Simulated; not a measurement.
# K3NaSe2O8, a composed functional: a self-consistent calculation at fixed positions

Program: an electronic-structure code (development build), plane waves with its own PAW datasets. The cell is a known structure type with other elements put in, at an estimated volume. It was generated, and needn't be a real material.

## Input

Lengths are in Å, energies in eV and positions fractional. Keys for the starting density, mixing and convergence are left out.

```yaml
crystal:
  lattice:
    - [2.884448, 4.996009, 0.0]
    - [-2.884448, 4.996009, 0.0]
    - [0.0, 0.0, 7.423259]
  atoms:
    - { symbol: K, position: [0.0, 0.0, 0.0] }
    - { symbol: Na, position: [0.0, 0.0, 0.5] }
    - { symbol: K, position: [0.66667, 0.66666, 0.6831] }
    - { symbol: K, position: [0.33333, 0.33334, 0.3169] }
    - { symbol: Se, position: [0.66667, 0.66666, 0.2338] }
    - { symbol: Se, position: [0.33333, 0.33334, 0.7662] }
    - { symbol: O, position: [0.66667, 0.66666, 0.0316] }
    - { symbol: O, position: [0.33333, 0.33334, 0.9684] }
    - { symbol: O, position: [0.8073, 0.3854, 0.3018] }
    - { symbol: O, position: [0.8073, 0.8073, 0.3018] }
    - { symbol: O, position: [0.3854, 0.8073, 0.3018] }
    - { symbol: O, position: [0.1927, 0.6146, 0.6982] }
    - { symbol: O, position: [0.6146, 0.1927, 0.6982] }
    - { symbol: O, position: [0.1927, 0.1927, 0.6982] }
kpoints:
  mp_grid: { grid: [4, 4, 3], shift: [0.0, 0.0, 0.5] }
magnetization:
  spin_polarized: false
scf:
  occupations: { method: fermi_dirac }
  lower_state_search: "off"
hamiltonian:
  pseudopotentials: { kind: paw }
  xc: { exchange: slater, correlation: pbe }
basis:
  ecutwfc: 420
```

## Result

- Free energy: -20947.0124 eV per cell, -1496.2152 eV per atom (its zero depends on the PAW datasets)
- Energy extrapolated to zero smearing: -20947.0124 eV per cell
- Valence electrons: 116
- k-points at the start of the run: 9
- Spin: not polarised

Electrons near each atom are the smooth valence density's integral over a sphere (radii in Å: K 1.40, Na 1.40, Se 1.40, O 0.95). The spheres may overlap, only waves up to 11 Å⁻¹ are summed, and the values aren't ionic charges.

| Atom | Electrons |
|---|---|
| K 1 | 7.81 |
| Na 2 | 8.33 |
| K 3 | 7.84 |
| K 4 | 7.84 |
| Se 5 | 21.36 |
| Se 6 | 21.36 |
| O 7 | 6.00 |
| O 8 | 6.00 |
| O 9 | 6.02 |
| O 10 | 6.02 |
| O 11 | 6.02 |
| O 12 | 6.02 |
| O 13 | 6.02 |
| O 14 | 6.02 |

Long-wave Fourier components of the smooth valence density, as its integral over the cell times exp(-iG·r), in electrons:

| h k l | d, Å | Re | Im |
|---|---|---|---|
| 0 0 1 | 7.423 | -3.63 | 0.00 |
| 0 1 0 | 4.996 | -11.5 | 0.00 |
| 1 0 0 | 4.996 | -11.5 | 0.00 |
| 1 1 0 | 4.996 | -11.5 | 0.00 |
| 0 1 1 | 4.145 | 20.4 | 0.00 |
| 0 1 -1 | 4.145 | -29.8 | 0.00 |
| 1 0 1 | 4.145 | 20.4 | 0.00 |
| 1 0 -1 | 4.145 | -29.8 | 0.00 |
| 1 1 1 | 4.145 | -29.8 | 0.00 |
| 1 1 -1 | 4.145 | 20.4 | 0.00 |
| 0 0 2 | 3.712 | -32.5 | 0.00 |
| 0 1 2 | 2.979 | 27.9 | 0.00 |
| 0 1 -2 | 2.979 | 14.8 | 0.00 |
| 1 0 2 | 2.979 | 27.9 | 0.00 |

This state isn't known to be the ground state.
